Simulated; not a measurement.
# SbCl6Rb2, a composed functional: a self-consistent calculation at fixed positions

Program: an electronic-structure code (development build), plane waves with its own PAW datasets. The cell is a slab in vacuum. It was generated, and needn't be a real material.

## Input

Lengths are in Å, energies in eV and positions fractional. Keys for the starting density, mixing and convergence are left out.

```yaml
crystal:
  lattice:
    - [7.159278, 0.0, 0.0]
    - [-3.56327, -6.340895, 0.0]
    - [0.0, 0.0, 18.001305]
  atoms:
    - { symbol: Sb, position: [0.979941, 0.015729, 0.02554] }
    - { symbol: Cl, position: [0.149646, 0.393349, 0.128402] }
    - { symbol: Cl, position: [0.940309, 0.472416, 0.286563] }
    - { symbol: Cl, position: [0.464645, 0.027651, 0.28567] }
    - { symbol: Cl, position: [0.648629, 0.903462, 0.118692] }
    - { symbol: Cl, position: [0.130687, 0.889682, 0.114953] }
    - { symbol: Cl, position: [0.492005, 0.533987, 0.292842] }
    - { symbol: Rb, position: [0.607795, 0.368557, 0.130305] }
    - { symbol: Rb, position: [0.963848, 0.993932, 0.276681] }
kpoints:
  mp_grid: { grid: [3, 3, 1], shift: [0.0, 0.5, 0.0] }
magnetization:
  spin_polarized: false
scf:
  occupations: { method: gaussian, width: 0.0232 }
  lower_state_search: "off"
hamiltonian:
  pseudopotentials: { kind: paw }
  xc: { exchange: r2scan, correlation: pbe }
basis:
  ecutwfc: 500
```

## Result

- Free energy: -19563.3059 eV per cell, -2173.7007 eV per atom (its zero depends on the PAW datasets)
- Energy extrapolated to zero smearing: -19563.3031 eV per cell
- Valence electrons: 75
- k-points at the start of the run: 5
- Spin: not polarised

Electrons near each atom are the smooth valence density's integral over a sphere (radii in Å: Sb 1.40, Cl 1.28, Rb 1.40). The spheres may overlap, only waves up to 11 Å⁻¹ are summed, and the values aren't ionic charges.

| Atom | Electrons |
|---|---|
| Sb 1 | 12.77 |
| Cl 2 | 6.08 |
| Cl 3 | 6.03 |
| Cl 4 | 6.05 |
| Cl 5 | 6.11 |
| Cl 6 | 6.21 |
| Cl 7 | 6.05 |
| Rb 8 | 7.45 |
| Rb 9 | 7.45 |

Long-wave Fourier components of the smooth valence density, as its integral over the cell times exp(-iG·r), in electrons:

| h k l | d, Å | Re | Im |
|---|---|---|---|
| 0 0 1 | 18.001 | 28.7 | -51.8 |
| 0 0 2 | 9.001 | -11.6 | -20.1 |
| 0 1 0 | 6.341 | 13.7 | -3.54 |
| 1 0 0 | 6.241 | 11.6 | 3.75 |
| 1 -1 0 | 6.228 | 14.5 | 1.32 |
| 0 0 3 | 6.000 | 9.48 | -4.25 |
| 0 1 1 | 5.981 | 10.8 | -4.54 |
| 0 1 -1 | 5.981 | 15.7 | 0.78 |
| 1 0 1 | 5.897 | 14.4 | -0.35 |
| 1 0 -1 | 5.897 | 9.46 | 2.44 |
| 1 -1 1 | 5.885 | 11.7 | -1.40 |
| 1 -1 -1 | 5.885 | 13.3 | 6.12 |
| 0 1 2 | 5.184 | 9.20 | -3.84 |
| 0 1 -2 | 5.184 | 13.0 | 5.14 |

This state isn't known to be the ground state.
